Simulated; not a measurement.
# Cs2F6Co, r2SCAN: a self-consistent calculation at fixed positions

Program: an electronic-structure code (development build), plane waves with its own PAW datasets. The cell is strained, with displaced atoms. It was generated, and needn't be a real material.

## Input

Lengths are in Å, energies in eV and positions fractional. Keys for the starting density, mixing and convergence are left out.

```yaml
crystal:
  lattice:
    - [0.111473, 4.608514, 4.714117]
    - [4.718251, 0.110204, 4.715385]
    - [4.696538, 4.58807, 0.131917]
  atoms:
    - { symbol: Cs, position: [0.246304, 0.255133, 0.234213] }
    - { symbol: Cs, position: [0.783064, 0.740161, 0.772535] }
    - { symbol: F, position: [0.841162, 0.209302, 0.171326] }
    - { symbol: F, position: [0.174764, 0.800715, 0.234371] }
    - { symbol: F, position: [0.187648, 0.812817, 0.827525] }
    - { symbol: F, position: [0.831224, 0.147176, 0.821513] }
    - { symbol: F, position: [0.20036, 0.208338, 0.824064] }
    - { symbol: F, position: [0.803701, 0.811155, 0.177689] }
    - { symbol: Co, position: [0.963892, 0.026959, 0.99474] }
kpoints:
  mp_grid: { grid: [4, 4, 4], shift: [0.5, 0.0, 0.5] }
magnetization:
  spin_polarized: true
  magnetic_field: -16.11
scf:
  occupations: { method: fermi_dirac }
hamiltonian:
  pseudopotentials: { kind: paw }
  xc: r2scan
basis:
  ecutwfc: 500
```

## Result

- Free energy: -21363.7803 eV per cell, -2373.7534 eV per atom (its zero depends on the PAW datasets)
- Energy extrapolated to zero smearing: -21363.7785 eV per cell
- Valence electrons: 77
- k-points at the start of the run: 32
- Spin: collinear
- Total spin moment of the cell: about -1.0 μB

Electrons near each atom are the smooth valence density's integral over a sphere (radii in Å: Cs 1.40, F 0.96, Co 1.39). The spheres may overlap, only waves up to 11 Å⁻¹ are summed, and the values aren't ionic charges. The spin moments are the program's own, from other spheres that don't overlap.

| Atom | Electrons | Spin moment, μB |
|---|---|---|
| Cs 1 | 6.67 | 0.00 |
| Cs 2 | 6.68 | 0.00 |
| F 3 | 6.75 | -0.06 |
| F 4 | 6.67 | -0.01 |
| F 5 | 6.72 | -0.02 |
| F 6 | 7.17 | -0.11 |
| F 7 | 6.68 | 0.05 |
| F 8 | 6.75 | 0.02 |
| Co 9 | 20.38 | -0.67 |

Long-wave Fourier components of the smooth valence density, as the integral over the cell of the density times exp(-iG·r), in electrons:

| h k l | d, Å | Re | Im |
|---|---|---|---|
| 1 1 1 | 5.463 | 23.0 | 0.32 |
| 1 0 0 | 5.292 | 32.3 | 2.19 |
| 0 1 0 | 5.290 | 28.4 | -1.86 |
| 0 0 1 | 5.260 | 31.7 | -0.31 |
| 0 1 1 | 4.650 | 19.9 | -2.30 |
| 1 1 0 | 4.646 | 18.4 | 2.27 |
| 1 0 1 | 4.541 | 19.9 | 5.21 |
| 1 2 1 | 3.334 | 12.2 | 3.35 |
| 2 1 1 | 3.294 | 11.6 | 1.19 |
| 1 1 2 | 3.280 | 13.1 | 2.97 |
| 1 0 -1 | 3.241 | 15.8 | 4.35 |
| 1 -1 0 | 3.219 | 15.6 | 5.98 |
| 0 1 -1 | 3.203 | 14.3 | -5.36 |
| 2 2 1 | 2.845 | 10.1 | 2.46 |

This state isn't known to be the ground state.
